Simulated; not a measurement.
# P2ZrH2O5, BLYP: a self-consistent calculation at fixed positions

Program: an electronic-structure code (development build), plane waves with its own PAW datasets. The cell is a crystal's, with a point defect. It was generated, and needn't be a real material.

## Input

Lengths are in Å, energies in eV and positions fractional. Keys for the starting density, mixing and convergence are left out.

```yaml
crystal:
  lattice:
    - [5.329039, 0.009278, 0.02145]
    - [-2.656484, 4.615065, -0.011412]
    - [0.022087, -0.000817, 5.453711]
  atoms:
    - { symbol: P, position: [0.33682, 0.67822, 0.297681] }
    - { symbol: P, position: [0.673228, 0.321813, 0.698808] }
    - { symbol: Zr, position: [0.005308, 0.997205, 0.013431] }
    - { symbol: H, position: [0.322285, 0.660698, 0.527227] }
    - { symbol: H, position: [0.700075, 0.34342, 0.455636] }
    - { symbol: O, position: [0.174808, 0.808265, 0.220745] }
    - { symbol: O, position: [0.175916, 0.372241, 0.209189] }
    - { symbol: O, position: [0.632488, 0.835796, 0.206997] }
    - { symbol: O, position: [0.824125, 0.622608, 0.763226] }
    - { symbol: O, position: [0.345648, 0.182693, 0.779276] }
kpoints:
  mp_grid: { grid: [4, 4, 4], shift: [0.0, 0.5, 0.0] }
magnetization:
  spin_polarized: false
scf:
  occupations: { method: cold, width: 0.0336 }
  lower_state_search: "off"
hamiltonian:
  pseudopotentials: { kind: paw }
  xc: blyp
basis:
  ecutwfc: 420
```

## Result

- Free energy: -8599.4840 eV per cell, -859.9484 eV per atom (its zero depends on the PAW datasets)
- Energy extrapolated to zero smearing: -8599.4840 eV per cell
- Valence electrons: 54
- k-points at the start of the run: 32
- Spin: not polarised

Electrons near each atom are the smooth valence density's integral over a sphere (radii in Å: P 1.39, Zr 1.40, H 0.66, O 0.95). The spheres may overlap, only waves up to 11 Å⁻¹ are summed, and the values aren't ionic charges.

| Atom | Electrons |
|---|---|
| P 1 | 10.22 |
| P 2 | 7.73 |
| Zr 3 | 10.26 |
| H 4 | 0.92 |
| H 5 | 0.85 |
| O 6 | 6.11 |
| O 7 | 6.01 |
| O 8 | 6.06 |
| O 9 | 6.02 |
| O 10 | 5.90 |

Long-wave Fourier components of the smooth valence density, as its integral over the cell times exp(-iG·r), in electrons:

| h k l | d, Å | Re | Im |
|---|---|---|---|
| 0 0 1 | 5.454 | 10.6 | -5.87 |
| 1 0 0 | 4.623 | 5.41 | -5.21 |
| 0 1 0 | 4.620 | 4.13 | 4.56 |
| 1 -1 0 | 4.609 | 7.95 | -3.79 |
| 1 0 1 | 3.538 | -1.14 | -3.78 |
| 1 -1 1 | 3.533 | 26.4 | 3.70 |
| 0 1 -1 | 3.526 | -1.29 | 3.51 |
| 0 1 1 | 3.524 | 18.0 | -2.22 |
| 1 0 -1 | 3.515 | 16.5 | 0.46 |
| 1 -1 -1 | 3.508 | -8.07 | -3.28 |
| 0 0 2 | 2.727 | -15.2 | -4.31 |
| 1 1 0 | 2.671 | -3.10 | -0.02 |
| 2 -1 0 | 2.664 | 4.88 | -1.65 |
| 1 -2 0 | 2.663 | 5.35 | 2.63 |

This state isn't known to be the ground state.
